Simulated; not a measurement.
# Ru3B2Ce, PBE +U: a self-consistent calculation at fixed positions

Program: an electronic-structure code (development build), plane waves with its own PAW datasets. The cell matches entry 1510974 of the Crystallography Open Database, at 0.994 times its volume per atom.

## Input

Lengths are in Å, energies in eV and positions fractional. Keys for the starting density, mixing and convergence are left out.

```yaml
crystal:
  lattice:
    - [5.51549207, 0.0, 0.0]
    - [-2.75774603, 4.77655384, 0.0]
    - [0.0, 0.0, 2.98477235]
  atoms:
    - { symbol: Ru, position: [0.5, 0.0, 0.5], spin: 2.0 }
    - { symbol: Ru, position: [0.5, 0.5, 0.5], spin: -2.0 }
    - { symbol: Ru, position: [0.0, 0.5, 0.5], spin: 2.0 }
    - { symbol: B, position: [0.3333, 0.6667, 0.0] }
    - { symbol: B, position: [0.6666, 0.3333, 0.0] }
    - { symbol: Ce, position: [0.0, 0.0, 0.0], spin: -1.0 }
kpoints:
  mp_grid: { grid: [4, 4, 6], shift: [0.0, 0.0, 0.0] }
magnetization:
  spin_polarized: true
scf:
  occupations: { method: fermi_dirac }
hamiltonian:
  pseudopotentials: { kind: paw }
  xc: pbe
  hubbard:
    projectors: all-electron-ortho-atomic
    sites:
      - { species: Ce, l: f, u_eff: 2.9 }
      - { species: Ru, l: d, u_eff: 2.8 }
basis:
  ecutwfc: 420
```

## Result

- Free energy: -24517.1948 eV per cell, -4086.1991 eV per atom (its zero depends on the PAW datasets)
- Energy extrapolated to zero smearing: -24517.1235 eV per cell
- Valence electrons: 66
- k-points at the start of the run: 52 (the crystal's symmetry wasn't imposed)
- Spin: collinear
- Total spin moment of the cell: about -0.7 μB

Electrons near each atom are the smooth valence density's integral over a sphere (radii in Å: Ru 1.40, B 1.15, Ce 1.40). The spheres may overlap, only waves up to 11 Å⁻¹ are summed, and the values aren't ionic charges. The spin moments are the program's own, from other spheres that don't overlap.

| Atom | Electrons | Spin moment, μB |
|---|---|---|
| Ru 1 | 15.62 | 0.09 |
| Ru 2 | 15.62 | 0.09 |
| Ru 3 | 15.62 | 0.09 |
| B 4 | 3.17 | -0.01 |
| B 5 | 3.17 | -0.01 |
| Ce 6 | 9.48 | -0.88 |

Long-wave Fourier components of the smooth valence density, as its integral over the cell times exp(-iG·r), in electrons:

| h k l | d, Å | Re | Im |
|---|---|---|---|
| 1 0 0 | 4.777 | -7.22 | 0.00 |
| 1 -1 0 | 4.777 | -7.22 | 0.00 |
| 0 1 0 | 4.777 | -7.22 | 0.00 |
| 0 0 1 | 2.985 | -21.7 | 0.00 |
| 2 -1 0 | 2.758 | -2.85 | 0.00 |
| 1 1 0 | 2.758 | -2.85 | 0.00 |
| 1 -2 0 | 2.758 | -2.85 | 0.00 |
| 1 0 1 | 2.531 | 10.3 | 0.00 |
| 1 0 -1 | 2.531 | 10.3 | 0.00 |
| 1 -1 1 | 2.531 | 10.3 | 0.00 |
| 1 -1 -1 | 2.531 | 10.3 | 0.00 |
| 0 1 1 | 2.531 | 10.3 | 0.00 |
| 0 1 -1 | 2.531 | 10.3 | 0.00 |
| 2 0 0 | 2.388 | 24.4 | 0.00 |

This state isn't known to be the ground state. An open f shell has many self-consistent states, and a run often ends in a higher one.
